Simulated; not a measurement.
# Sn3Rh3Lu3, PBE: a self-consistent calculation at fixed positions

Program: an electronic-structure code (development build), plane waves with its own PAW datasets. The cell is a known structure type with other elements put in, then strained and with its atoms displaced. It was generated, and needn't be a real material.

## Input

Lengths are in Å, energies in eV and positions fractional. Keys for the starting density, mixing and convergence are left out.

```yaml
crystal:
  lattice:
    - [3.806422, 6.563258, -0.088086]
    - [-3.737886, 6.523689, -0.223881]
    - [0.06787, -0.090021, 3.586575]
  atoms:
    - { symbol: Sn, position: [0.758052, 0.23949, 0.522014] }
    - { symbol: Sn, position: [0.279881, 0.979183, 0.474062] }
    - { symbol: Sn, position: [0.995696, 0.744144, 0.513828] }
    - { symbol: Rh, position: [0.989084, 0.014262, 0.009131] }
    - { symbol: Lu, position: [0.392765, 0.606241, 0.98902] }
    - { symbol: Lu, position: [0.588012, 0.015142, 0.017233] }
    - { symbol: Lu, position: [0.992876, 0.416808, 0.048566] }
    - { symbol: Rh, position: [0.33901, 0.337018, 0.492214] }
    - { symbol: Rh, position: [0.657528, 0.661444, 0.520998] }
kpoints:
  mp_grid: { grid: [3, 3, 5], shift: [0.5, 0.0, 0.5] }
magnetization:
  spin_polarized: false
scf:
  occupations: { method: fermi_dirac }
  lower_state_search: "off"
hamiltonian:
  pseudopotentials: { kind: paw }
  xc: pbe
basis:
  ecutwfc: 420
```

## Result

- Free energy: -81485.1719 eV per cell, -9053.9080 eV per atom (its zero depends on the PAW datasets)
- Energy extrapolated to zero smearing: -81485.0854 eV per cell
- Valence electrons: 168
- k-points at the start of the run: 23
- Spin: not polarised

Electrons near each atom are the smooth valence density's integral over a sphere (radii in Å: Sn 1.40, Rh 1.40, Lu 1.40). The spheres may overlap, only waves up to 11 Å⁻¹ are summed, and the values aren't ionic charges.

| Atom | Electrons |
|---|---|
| Sn 1 | 12.59 |
| Sn 2 | 12.48 |
| Sn 3 | 12.48 |
| Rh 4 | 16.66 |
| Lu 5 | 22.99 |
| Lu 6 | 22.99 |
| Lu 7 | 22.95 |
| Rh 8 | 16.34 |
| Rh 9 | 16.35 |

Long-wave Fourier components of the smooth valence density, as its integral over the cell times exp(-iG·r), in electrons:

| h k l | d, Å | Re | Im |
|---|---|---|---|
| 1 0 0 | 6.566 | -5.11 | 0.19 |
| 1 1 0 | 6.537 | -1.78 | 1.30 |
| 0 1 0 | 6.498 | -3.25 | 0.71 |
| 2 1 0 | 3.793 | 3.99 | -18.3 |
| 1 -1 0 | 3.770 | -5.07 | 20.6 |
| 1 2 0 | 3.754 | 9.03 | 20.9 |
| 0 0 1 | 3.582 | 15.5 | -5.53 |
| 2 0 0 | 3.283 | 23.7 | 9.09 |
| 2 2 0 | 3.269 | 19.0 | -1.60 |
| 0 2 0 | 3.249 | 22.8 | -7.07 |
| 0 1 -1 | 3.215 | 8.25 | -0.51 |
| 1 1 -1 | 3.208 | 5.04 | -6.20 |
| 1 0 1 | 3.155 | 1.81 | -5.19 |
| 1 0 -1 | 3.134 | 6.20 | 4.30 |

This state isn't known to be the ground state.
